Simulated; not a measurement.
# Li2La2Ti2O8, PBE: a self-consistent calculation at fixed positions

Program: an electronic-structure code (development build), plane waves with its own PAW datasets. The cell is a slab in vacuum. It was generated, and needn't be a real material.

## Input

Lengths are in Å, energies in eV and positions fractional. Keys for the starting density, mixing and convergence are left out.

```yaml
crystal:
  lattice:
    - [12.40986, 0.0, 0.0]
    - [-0.094636, -3.837272, 0.0]
    - [0.0, 0.0, 19.06932873]
  atoms:
    - { symbol: Li, position: [0.000835, 0.966236, 0.55479205] }
    - { symbol: Li, position: [0.004416, 0.505094, 0.45192041] }
    - { symbol: La, position: [0.366926, 0.499844, 0.5561567] }
    - { symbol: La, position: [0.62571, 0.976445, 0.4458742] }
    - { symbol: Ti, position: [0.794176, 0.498691, 0.54965014] }
    - { symbol: Ti, position: [0.205499, 0.015044, 0.44972944] }
    - { symbol: O, position: [0.750155, 0.989037, 0.54740719] }
    - { symbol: O, position: [0.748384, 0.5, 0.45227337] }
    - { symbol: O, position: [0.246076, 0.53743, 0.44986009] }
    - { symbol: O, position: [0.240998, 0.965574, 0.55701996] }
    - { symbol: O, position: [0.582807, 0.489758, 0.54945725] }
    - { symbol: O, position: [0.418266, 0.002221, 0.45231578] }
    - { symbol: O, position: [0.950244, 0.507608, 0.55353] }
    - { symbol: O, position: [0.047735, 0.978253, 0.44298004] }
kpoints:
  mp_grid: { grid: [2, 5, 1], shift: [0.0, 0.0, 0.0] }
magnetization:
  spin_polarized: false
scf:
  occupations: { method: fermi_dirac }
hamiltonian:
  pseudopotentials: { kind: paw }
  xc: pbe
basis:
  ecutwfc: 420
efield:
  axis: 3
  dipole_correction: true
```

## Result

- Free energy: -22461.7876 eV per cell, -1604.4134 eV per atom (its zero depends on the PAW datasets)
- Energy extrapolated to zero smearing: -22461.7783 eV per cell
- Valence electrons: 100
- k-points at the start of the run: 6
- Spin: not polarised

Electrons near each atom are the smooth valence density's integral over a sphere (radii in Å: Li 1.40, La 1.40, Ti 1.40, O 0.95). The spheres may overlap, only waves up to 11 Å⁻¹ are summed, and the values aren't ionic charges.

| Atom | Electrons |
|---|---|
| Li 1 | 3.04 |
| Li 2 | 3.14 |
| La 3 | 8.13 |
| La 4 | 8.15 |
| Ti 5 | 11.31 |
| Ti 6 | 11.15 |
| O 7 | 5.65 |
| O 8 | 5.63 |
| O 9 | 5.65 |
| O 10 | 5.58 |
| O 11 | 5.45 |
| O 12 | 5.46 |
| O 13 | 5.63 |
| O 14 | 5.60 |

Long-wave Fourier components of the smooth valence density, as the integral over the cell of the density times exp(-iG·r), in electrons:

| h k l | d, Å | Re | Im |
|---|---|---|---|
| 0 0 1 | 19.069 | -93.5 | 0.38 |
| 1 0 0 | 12.406 | -0.55 | -0.27 |
| 1 0 1 | 10.399 | -4.31 | 0.08 |
| 1 0 -1 | 10.399 | 5.17 | 0.04 |
| 0 0 2 | 9.535 | 75.6 | -0.61 |
| 1 0 2 | 7.560 | 8.93 | 0.45 |
| 1 0 -2 | 7.560 | -9.28 | 0.60 |
| 0 0 3 | 6.356 | -50.1 | 0.60 |
| 2 0 0 | 6.203 | -20.6 | -1.22 |
| 2 0 1 | 5.899 | 12.0 | 0.65 |
| 2 0 -1 | 5.899 | 26.8 | 1.60 |
| 1 0 3 | 5.657 | -12.6 | -1.08 |
| 1 0 -3 | 5.657 | 12.7 | -1.46 |
| 2 0 2 | 5.199 | -2.94 | -0.04 |

This state isn't known to be the ground state.
